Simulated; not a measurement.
# Eu2Si2K2Ta8, PBE: a self-consistent calculation at fixed positions

Program: an electronic-structure code (development build), plane waves with its own PAW datasets. The cell is disordered. It was generated, and needn't be a real material.

## Input

Lengths are in Å, energies in eV and positions fractional. Keys for the starting density, mixing and convergence are left out.

```yaml
crystal:
  lattice:
    - [7.185389, -0.835399, 0.13065]
    - [0.909699, 7.384899, -0.618259]
    - [0.325962, 0.043758, 6.389853]
  atoms:
    - { symbol: Eu, position: [0.453102, 0.014694, 0.414378] }
    - { symbol: Eu, position: [0.736501, 0.351197, 0.363424] }
    - { symbol: Si, position: [0.456877, 0.594686, 0.345704] }
    - { symbol: Si, position: [0.942406, 0.581761, 0.602701] }
    - { symbol: K, position: [0.020026, 0.517076, 0.008544] }
    - { symbol: K, position: [0.433195, 0.143304, 0.904151] }
    - { symbol: Ta, position: [0.136866, 0.858399, 0.706651] }
    - { symbol: Ta, position: [0.737628, 0.882752, 0.705598] }
    - { symbol: Ta, position: [0.316201, 0.472718, 0.675151] }
    - { symbol: Ta, position: [0.651701, 0.529674, 0.846507] }
    - { symbol: Ta, position: [0.972108, 0.103938, 0.043941] }
    - { symbol: Ta, position: [0.75824, 0.762387, 0.26524] }
    - { symbol: Ta, position: [0.358579, 0.761986, 0.040866] }
    - { symbol: Ta, position: [0.221698, 0.313616, 0.295425] }
kpoints:
  mp_grid: { grid: [3, 3, 3], shift: [0.0, 0.5, 0.0] }
magnetization:
  spin_polarized: false
scf:
  occupations: { method: fermi_dirac }
  lower_state_search: "off"
hamiltonian:
  pseudopotentials: { kind: paw }
  xc: pbe
basis:
  ecutwfc: 420
```

## Result

- Free energy: -101307.0576 eV per cell, -7236.2184 eV per atom (its zero depends on the PAW datasets)
- Energy extrapolated to zero smearing: -101306.1359 eV per cell
- Valence electrons: 164
- k-points at the start of the run: 14
- Spin: not polarised

Electrons near each atom are the smooth valence density's integral over a sphere (radii in Å: Eu 1.40, Si 1.40, K 1.40, Ta 1.40). The spheres may overlap, only waves up to 11 Å⁻¹ are summed, and the values aren't ionic charges.

| Atom | Electrons |
|---|---|
| Eu 1 | 15.00 |
| Eu 2 | 14.91 |
| Si 3 | 3.64 |
| Si 4 | 3.55 |
| K 5 | 8.21 |
| K 6 | 8.08 |
| Ta 7 | 11.07 |
| Ta 8 | 11.02 |
| Ta 9 | 11.19 |
| Ta 10 | 11.15 |
| Ta 11 | 10.91 |
| Ta 12 | 11.04 |
| Ta 13 | 11.08 |
| Ta 14 | 11.09 |

Long-wave Fourier components of the smooth valence density, as its integral over the cell times exp(-iG·r), in electrons:

| h k l | d, Å | Re | Im |
|---|---|---|---|
| 0 1 0 | 7.448 | -2.94 | 6.65 |
| 1 0 0 | 7.218 | -13.2 | 1.62 |
| 0 0 1 | 6.368 | -0.07 | -2.57 |
| 1 1 0 | 5.210 | -9.18 | -5.73 |
| 1 -1 0 | 5.157 | 2.87 | -2.41 |
| 0 1 -1 | 5.017 | 15.1 | 6.59 |
| 1 0 1 | 4.946 | 19.4 | -4.03 |
| 0 1 1 | 4.680 | -18.7 | 5.06 |
| 1 0 -1 | 4.621 | 5.70 | -5.64 |
| 1 -1 1 | 4.214 | 9.96 | 15.9 |
| 1 1 1 | 4.032 | -4.46 | 2.81 |
| 1 1 -1 | 4.032 | 25.5 | -23.1 |
| 1 -1 -1 | 3.829 | -0.81 | -0.23 |
| 0 2 0 | 3.724 | 8.54 | 14.7 |

This state isn't known to be the ground state.
